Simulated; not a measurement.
# Cl6Br2SbI3, a composed functional: a self-consistent calculation at fixed positions

Program: an electronic-structure code (development build), plane waves with its own PAW datasets. The cell is strained, with displaced atoms. It was generated, and needn't be a real material.

## Input

Lengths are in Å, energies in eV and positions fractional. Keys for the starting density, mixing and convergence are left out.

```yaml
crystal:
  lattice:
    - [7.400212, -0.105441, 0.257439]
    - [1.049671, 7.282705, 0.227922]
    - [1.257431, 0.320371, 7.814529]
  atoms:
    - { symbol: Cl, position: [0.672361, 0.689821, 0.466752] }
    - { symbol: Cl, position: [0.283583, 0.339616, 0.542201] }
    - { symbol: Cl, position: [0.777341, 0.250687, 0.511709] }
    - { symbol: Cl, position: [0.132013, 0.77492, 0.503292] }
    - { symbol: Br, position: [0.510003, 0.228734, 0.918195] }
    - { symbol: Br, position: [0.479764, 0.757112, 0.084307] }
    - { symbol: Sb, position: [0.99857, 0.497623, 0.507155] }
    - { symbol: I, position: [0.636223, 0.23072, 0.18194] }
    - { symbol: I, position: [0.356669, 0.772648, 0.823241] }
    - { symbol: I, position: [0.996977, 0.033291, 0.007959] }
    - { symbol: Cl, position: [0.11673, 0.458648, 0.197978] }
    - { symbol: Cl, position: [0.883341, 0.5819, 0.792174] }
kpoints:
  mp_grid: { grid: [3, 3, 3], shift: [0.5, 0.0, 0.5] }
magnetization:
  spin_polarized: false
scf:
  occupations: { method: fermi_dirac }
  lower_state_search: "off"
hamiltonian:
  pseudopotentials: { kind: paw }
  xc: { exchange: slater, correlation: none }
basis:
  ecutwfc: 420
```

## Result

- Free energy: -39117.6643 eV per cell, -3259.8054 eV per atom (its zero depends on the PAW datasets)
- Energy extrapolated to zero smearing: -39117.6419 eV per cell
- Valence electrons: 122
- k-points at the start of the run: 14
- Spin: not polarised

Electrons near each atom are the smooth valence density's integral over a sphere (radii in Å: Cl 1.28, Br 1.40, Sb 1.40, I 1.40). The spheres may overlap, only waves up to 11 Å⁻¹ are summed, and the values aren't ionic charges.

| Atom | Electrons |
|---|---|
| Cl 1 | 6.03 |
| Cl 2 | 6.14 |
| Cl 3 | 6.04 |
| Cl 4 | 6.13 |
| Br 5 | 5.97 |
| Br 6 | 5.99 |
| Sb 7 | 13.09 |
| I 8 | 14.89 |
| I 9 | 14.92 |
| I 10 | 14.87 |
| Cl 11 | 6.07 |
| Cl 12 | 6.12 |

Long-wave Fourier components of the smooth valence density, as its integral over the cell times exp(-iG·r), in electrons:

| h k l | d, Å | Re | Im |
|---|---|---|---|
| 0 0 1 | 7.755 | 4.65 | 0.56 |
| 0 1 0 | 7.282 | -9.31 | -1.33 |
| 1 0 0 | 7.220 | 7.61 | 0.61 |
| 1 0 1 | 5.843 | 0.33 | -0.98 |
| 0 1 1 | 5.504 | 8.00 | -3.38 |
| 1 1 0 | 5.447 | 12.8 | 0.38 |
| 0 1 -1 | 5.131 | 49.6 | -1.96 |
| 1 1 1 | 4.919 | 41.7 | -5.39 |
| 1 0 -1 | 4.860 | -25.7 | -2.60 |
| 1 -1 0 | 4.857 | -25.5 | 1.03 |
| 1 -1 1 | 4.265 | 10.2 | 2.97 |
| 1 1 -1 | 4.105 | 11.7 | -1.67 |
| 1 -1 -1 | 3.982 | 9.54 | 4.06 |
| 0 0 2 | 3.877 | 20.7 | -3.42 |

This state isn't known to be the ground state.
